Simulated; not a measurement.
# Dy2Te4, PBE: a self-consistent calculation at fixed positions

Program: an electronic-structure code (development build), plane waves with its own PAW datasets. The cell is a known structure type with other elements put in, at an estimated volume. It was generated, and needn't be a real material.

## Input

Lengths are in Å, energies in eV and positions fractional. Keys for the starting density, mixing and convergence are left out.

```yaml
crystal:
  lattice:
    - [0.0, 4.61272136, 4.61272136]
    - [4.61272136, 0.0, 4.61272136]
    - [4.61272136, 4.61272136, 0.0]
  atoms:
    - { symbol: Dy, position: [0.0, 0.0, 0.0] }
    - { symbol: Dy, position: [0.25, 0.25, 0.25] }
    - { symbol: Te, position: [0.625, 0.625, 0.625] }
    - { symbol: Te, position: [0.125, 0.625, 0.625] }
    - { symbol: Te, position: [0.625, 0.625, 0.125] }
    - { symbol: Te, position: [0.625, 0.125, 0.625] }
kpoints:
  mp_grid: { grid: [4, 4, 4], shift: [0.0, 0.0, 0.0] }
magnetization:
  spin_polarized: true
scf:
  occupations: { method: fermi_dirac }
hamiltonian:
  pseudopotentials: { kind: paw }
  xc: pbe
basis:
  ecutwfc: 420
```

## Result

- Free energy: -49131.6977 eV per cell, -8188.6163 eV per atom (its zero depends on the PAW datasets)
- Energy extrapolated to zero smearing: -49131.5230 eV per cell
- Valence electrons: 104
- k-points at the start of the run: 36 (the crystal's symmetry wasn't imposed)
- Spin: collinear
- Total spin moment of the cell: about 9.2 μB

Electrons near each atom are the smooth valence density's integral over a sphere (radii in Å: Dy 1.40, Te 1.40). The spheres may overlap, only waves up to 11 Å⁻¹ are summed, and the values aren't ionic charges. The spin moments are the program's own, from other spheres that don't overlap.

| Atom | Electrons | Spin moment, μB |
|---|---|---|
| Dy 1 | 17.67 | 4.51 |
| Dy 2 | 17.67 | 4.51 |
| Te 3 | 14.01 | -0.01 |
| Te 4 | 14.01 | -0.01 |
| Te 5 | 14.01 | -0.01 |
| Te 6 | 14.01 | -0.01 |

Long-wave Fourier components of the smooth valence density, as its integral over the cell times exp(-iG·r), in electrons:

| h k l | d, Å | Re | Im |
|---|---|---|---|
| 0 0 1 | 5.326 | -2.03 | 2.03 |
| 0 1 0 | 5.326 | -2.03 | 2.03 |
| 1 0 0 | 5.326 | -2.03 | 2.03 |
| 1 1 1 | 5.326 | -2.03 | -2.03 |
| 0 1 -1 | 3.262 | 26.5 | 0.00 |
| 1 0 -1 | 3.262 | 26.5 | 0.00 |
| 1 1 2 | 3.262 | 26.5 | 0.00 |
| 1 -1 0 | 3.262 | 26.5 | 0.00 |
| 1 2 1 | 3.262 | 26.5 | 0.00 |
| 2 1 1 | 3.262 | 26.5 | 0.00 |
| 0 1 2 | 2.782 | 24.4 | 24.4 |
| 0 2 1 | 2.782 | 24.4 | 24.4 |
| 1 0 2 | 2.782 | 24.4 | 24.4 |
| 1 1 -1 | 2.782 | 24.4 | -24.4 |

This state isn't known to be the ground state. An open f shell has many self-consistent states, and a run often ends in a higher one.
